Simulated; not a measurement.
# S2KAl, HSE06: a self-consistent calculation at fixed positions

Program: an electronic-structure code (development build), plane waves with its own PAW datasets. The cell is a known structure type with other elements put in, at an estimated volume. It was generated, and needn't be a real material.

## Input

Lengths are in Å, energies in eV and positions fractional. Keys for the starting density, mixing and convergence are left out.

```yaml
crystal:
  lattice:
    - [3.627332, 0.0, 0.0]
    - [-1.813666, 3.141362, 0.0]
    - [0.0, -2.094238, 7.071523]
  atoms:
    - { symbol: S, position: [0.276, 0.552, 0.828] }
    - { symbol: S, position: [0.724, 0.448, 0.172] }
    - { symbol: K, position: [0.5, 0.0, 0.5] }
    - { symbol: Al, position: [0.0, 0.0, 0.0] }
kpoints:
  mp_grid: { grid: [4, 4, 2], shift: [0, 0, 0] }
magnetization:
  spin_polarized: false
scf:
  occupations: { method: methfessel_paxton, width: 0.011 }
hamiltonian:
  pseudopotentials: { kind: paw }
  xc: hse06
basis:
  ecutwfc: 420
```

## Result

The hybrid ran on the mesh above. Its free energy and density were then corrected to a 6×6×3 mesh, by adding the change that a PBE run showed between the two meshes.

- Free energy: -3886.6291 eV per cell, -971.6573 eV per atom (its zero depends on the PAW datasets)
- Valence electrons: 24
- k-points at the start of the run: 14
- Spin: not polarised

Electrons near each atom are the smooth valence density's integral over a sphere (radii in Å: S 1.32, K 1.40, Al 1.40). The spheres may overlap, only waves up to 11 Å⁻¹ are summed, and the values aren't ionic charges.

| Atom | Electrons |
|---|---|
| S 1 | 5.51 |
| S 2 | 5.51 |
| K 3 | 7.88 |
| Al 4 | 2.28 |

Long-wave Fourier components of the smooth valence density, as the integral over the cell of the density times exp(-iG·r), in electrons:

| h k l | d, Å | Re | Im |
|---|---|---|---|
| 0 0 1 | 7.072 | -0.67 | 0.00 |
| 0 0 2 | 3.536 | 2.61 | 0.00 |
| 1 0 0 | 3.107 | -5.63 | 0.00 |
| 1 -1 0 | 3.107 | -5.63 | 0.00 |
| 0 1 -1 | 3.107 | -5.63 | 0.00 |
| 1 0 -1 | 3.012 | 0.34 | 0.00 |
| 1 -1 1 | 3.012 | 0.34 | 0.00 |
| 0 1 0 | 3.012 | 0.34 | 0.00 |
| 0 1 -2 | 2.703 | 8.34 | 0.00 |
| 1 0 1 | 2.703 | 8.34 | 0.00 |
| 1 -1 -1 | 2.703 | 8.34 | 0.00 |
| 1 0 -2 | 2.525 | -6.81 | 0.00 |
| 1 -1 2 | 2.525 | -6.81 | 0.00 |
| 0 1 1 | 2.525 | -6.81 | 0.00 |

This state isn't known to be the ground state.
